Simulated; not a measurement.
# LuInPd2, BLYP +U with spin-orbit coupling: a self-consistent calculation at fixed positions

Program: an electronic-structure code (development build), plane waves with its own PAW datasets. The cell is a known structure type with other elements put in, then strained and with its atoms displaced. It was generated, and needn't be a real material.

## Input

Lengths are in Å, energies in eV and positions fractional. Keys for the starting density, mixing and convergence are left out.

```yaml
crystal:
  lattice:
    - [-0.055806, 3.303613, 3.312331]
    - [3.120728, 0.090547, 3.165978]
    - [3.220608, 3.25714, -0.009333]
  atoms:
    - { symbol: Lu, position: [0.527812, 0.462072, 0.52217] }
    - { symbol: In, position: [0.958024, 0.053479, 0.991648] }
    - { symbol: Pd, position: [0.228294, 0.198326, 0.294833], spin: 1, spin_axis: [0.70311, 0.71108, -0.00204] }
    - { symbol: Pd, position: [0.809278, 0.737042, 0.727408], spin: 1, spin_axis: [0.70311, 0.71108, -0.00204] }
kpoints:
  mp_grid: { grid: [5, 5, 5], shift: [0.0, 0.5, 0.5] }
magnetization:
  noncollinear: true
  spin_orbit: true
scf:
  occupations: { method: fermi_dirac, width: 0.1036 }
hamiltonian:
  pseudopotentials: { kind: paw_fr }
  xc: blyp
  hubbard:
    projectors: all-electron-ortho-atomic
    sites: [{ species: Pd, l: d, u_eff: 2.26 }]
basis:
  ecutwfc: 420
```

## Result

- Free energy: -34368.5380 eV per cell, -8592.1345 eV per atom (its zero depends on the PAW datasets)
- Energy extrapolated to zero smearing: -34368.5044 eV per cell
- Valence electrons: 74
- k-points at the start of the run: 125
- Spin: spinor wavefunctions, with every site's spin moment under 0.01 μB

Electrons near each atom are the smooth valence density's integral over a sphere (radii in Å: Lu 1.40, In 1.40, Pd 1.40). The spheres may overlap, only waves up to 11 Å⁻¹ are summed, and the values aren't ionic charges.

| Atom | Electrons |
|---|---|
| Lu 1 | 23.18 |
| In 2 | 11.85 |
| Pd 3 | 17.63 |
| Pd 4 | 17.69 |

Eigenvalues of the Hubbard occupation matrices (spin and orbital together):

- Pd 3 4d: 0.93 0.93 0.94 0.94 0.94 0.94 0.95 0.95 0.95 0.95
- Pd 4 4d: 0.93 0.93 0.93 0.93 0.94 0.94 0.95 0.95 0.95 0.95

Long-wave Fourier components of the smooth valence density, as its integral over the cell times exp(-iG·r), in electrons:

| h k l | d, Å | Re | Im |
|---|---|---|---|
| 1 0 0 | 3.819 | -3.49 | 4.94 |
| 0 0 1 | 3.748 | -15.8 | 3.55 |
| 1 1 1 | 3.732 | -14.7 | 1.21 |
| 0 1 0 | 3.595 | -6.96 | -6.70 |
| 1 1 0 | 3.239 | 2.98 | -1.42 |
| 1 0 1 | 3.233 | 0.37 | 1.61 |
| 0 1 1 | 3.196 | 1.11 | -3.74 |
| 2 1 1 | 2.339 | 36.3 | -3.89 |
| 1 0 -1 | 2.332 | 36.4 | -0.07 |
| 1 1 2 | 2.290 | 37.4 | -3.83 |
| 1 -1 0 | 2.256 | 33.9 | -7.96 |
| 0 1 -1 | 2.240 | 33.9 | 7.50 |
| 1 2 1 | 2.221 | 34.9 | 3.92 |
| 2 1 0 | 1.998 | -16.6 | 2.59 |

This state isn't known to be the ground state.
